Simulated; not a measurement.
# Li8Pb3SeAg4, PBE: a self-consistent calculation at fixed positions

Program: an electronic-structure code (development build), plane waves with its own PAW datasets. The cell is a crystal's, with a point defect. It was generated, and needn't be a real material.

## Input

Lengths are in Å, energies in eV and positions fractional. Keys for the starting density, mixing and convergence are left out.

```yaml
crystal:
  lattice:
    - [-6.641393, 0.090422, 0.024527]
    - [-0.024527, 0.015752, 6.733901]
    - [3.218011, 6.38796, 3.370438]
  atoms:
    - { symbol: Li, position: [0.888255, 0.142287, 0.243762] }
    - { symbol: Li, position: [0.384717, 0.613923, 0.263782] }
    - { symbol: Li, position: [0.639924, 0.86745, 0.745157] }
    - { symbol: Li, position: [0.127903, 0.373272, 0.741792] }
    - { symbol: Pb, position: [0.985206, 0.018335, 0.991681] }
    - { symbol: Pb, position: [0.507815, 0.502513, 0.013629] }
    - { symbol: Se, position: [0.76404, 0.735193, 0.518849] }
    - { symbol: Pb, position: [0.233131, 0.25546, 0.473979] }
    - { symbol: Ag, position: [0.596825, 0.371612, 0.73853] }
    - { symbol: Ag, position: [0.122146, 0.875112, 0.736667] }
    - { symbol: Ag, position: [0.883984, 0.632062, 0.25213] }
    - { symbol: Ag, position: [0.392776, 0.105236, 0.279131] }
    - { symbol: Li, position: [0.755047, 0.232628, 0.504084] }
    - { symbol: Li, position: [0.228756, 0.754063, 0.489602] }
    - { symbol: Li, position: [0.984684, 0.535452, 0.998548] }
    - { symbol: Li, position: [0.501309, 0.005442, 0.001957] }
kpoints:
  mp_grid: { grid: [3, 3, 3], shift: [0.5, 0.0, 0.5] }
magnetization:
  spin_polarized: false
scf:
  occupations: { method: fermi_dirac }
  lower_state_search: "off"
hamiltonian:
  pseudopotentials: { kind: paw }
  xc: pbe
basis:
  ecutwfc: 420
```

## Result

- Free energy: -73192.8015 eV per cell, -4574.5501 eV per atom (its zero depends on the PAW datasets)
- Energy extrapolated to zero smearing: -73192.7293 eV per cell
- Valence electrons: 158
- k-points at the start of the run: 14
- Spin: not polarised

Electrons near each atom are the smooth valence density's integral over a sphere (radii in Å: Li 1.40, Pb 1.40, Se 1.40, Ag 1.40). The spheres may overlap, only waves up to 11 Å⁻¹ are summed, and the values aren't ionic charges.

| Atom | Electrons |
|---|---|
| Li 1 | 2.75 |
| Li 2 | 2.68 |
| Li 3 | 2.70 |
| Li 4 | 2.65 |
| Pb 5 | 12.16 |
| Pb 6 | 12.15 |
| Se 7 | 14.93 |
| Pb 8 | 12.24 |
| Ag 9 | 18.08 |
| Ag 10 | 18.09 |
| Ag 11 | 18.12 |
| Ag 12 | 18.10 |
| Li 13 | 2.64 |
| Li 14 | 2.67 |
| Li 15 | 2.65 |
| Li 16 | 2.59 |

Long-wave Fourier components of the smooth valence density, as its integral over the cell times exp(-iG·r), in electrons:

| h k l | d, Å | Re | Im |
|---|---|---|---|
| 0 0 1 | 6.423 | -8.65 | -0.55 |
| 0 1 1 | 5.976 | -1.92 | -1.59 |
| 1 0 0 | 5.966 | 0.73 | 3.24 |
| 0 1 0 | 5.953 | 0.42 | 3.44 |
| 1 0 -1 | 5.833 | 0.54 | 1.19 |
| 1 1 0 | 4.745 | -3.07 | 3.61 |
| 1 -1 -1 | 4.711 | -2.84 | 0.87 |
| 1 1 1 | 3.859 | 30.2 | 49.0 |
| 1 -1 0 | 3.829 | 31.3 | -49.7 |
| 1 1 -1 | 3.775 | 34.6 | -49.2 |
| 1 -1 -2 | 3.769 | 30.6 | 50.1 |
| 1 0 1 | 3.645 | -1.04 | 0.35 |
| 0 1 2 | 3.621 | 6.28 | 6.65 |
| 0 1 -1 | 3.606 | 0.13 | -2.58 |

This state isn't known to be the ground state.
